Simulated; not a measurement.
# Mg2Sb2Ca, PBE: a self-consistent calculation at fixed positions

Program: an electronic-structure code (development build), plane waves with its own PAW datasets. The cell is a known structure type with other elements put in, then strained and with its atoms displaced. It was generated, and needn't be a real material.

## Input

Lengths are in Å, energies in eV and positions fractional. Keys for the starting density, mixing and convergence are left out.

```yaml
crystal:
  lattice:
    - [2.355463, 4.034008, 0.022765]
    - [-2.427824, 4.075786, -0.020058]
    - [0.072717, 0.002654, 7.854193]
  atoms:
    - { symbol: Mg, position: [0.277306, 0.386437, 0.612777] }
    - { symbol: Mg, position: [0.650316, 0.673306, 0.32704] }
    - { symbol: Sb, position: [0.291436, 0.318423, 0.261616] }
    - { symbol: Sb, position: [0.684872, 0.702456, 0.716474] }
    - { symbol: Ca, position: [0.917532, 0.054702, 0.012081] }
kpoints:
  mp_grid: { grid: [5, 4, 3], shift: [0.0, 0.0, 0.5] }
magnetization:
  spin_polarized: false
scf:
  occupations: { method: methfessel_paxton, width: 0.0193 }
  lower_state_search: "off"
hamiltonian:
  pseudopotentials: { kind: paw }
  xc: pbe
basis:
  ecutwfc: 420
```

## Result

- Free energy: -18636.1983 eV per cell, -3727.2397 eV per atom (its zero depends on the PAW datasets)
- Energy extrapolated to zero smearing: -18636.1983 eV per cell
- Valence electrons: 60
- k-points at the start of the run: 31
- Spin: not polarised

Electrons near each atom are the smooth valence density's integral over a sphere (radii in Å: Mg 1.40, Sb 1.40, Ca 1.40). The spheres may overlap, only waves up to 11 Å⁻¹ are summed, and the values aren't ionic charges.

| Atom | Electrons |
|---|---|
| Mg 1 | 8.97 |
| Mg 2 | 8.93 |
| Sb 3 | 13.33 |
| Sb 4 | 13.24 |
| Ca 5 | 8.31 |

Long-wave Fourier components of the smooth valence density, as the integral over the cell of the density times exp(-iG·r), in electrons:

| h k l | d, Å | Re | Im |
|---|---|---|---|
| 0 0 1 | 7.853 | -6.44 | -3.02 |
| 0 1 0 | 4.151 | -11.2 | 0.01 |
| 1 0 0 | 4.088 | -7.32 | 1.49 |
| 1 1 0 | 4.054 | -17.9 | 0.75 |
| 0 0 2 | 3.927 | -17.3 | -5.21 |
| 0 1 -1 | 3.694 | 23.2 | -3.17 |
| 1 0 1 | 3.650 | 0.96 | 6.10 |
| 0 1 1 | 3.647 | 2.97 | -2.66 |
| 1 1 1 | 3.604 | 15.9 | 0.50 |
| 1 0 -1 | 3.602 | 18.1 | 3.37 |
| 1 1 -1 | 3.601 | 10.1 | -0.01 |
| 0 1 -2 | 2.875 | 17.2 | -7.96 |
| 1 0 2 | 2.855 | 5.41 | -2.41 |
| 0 1 2 | 2.831 | 6.36 | -3.41 |

This state isn't known to be the ground state.
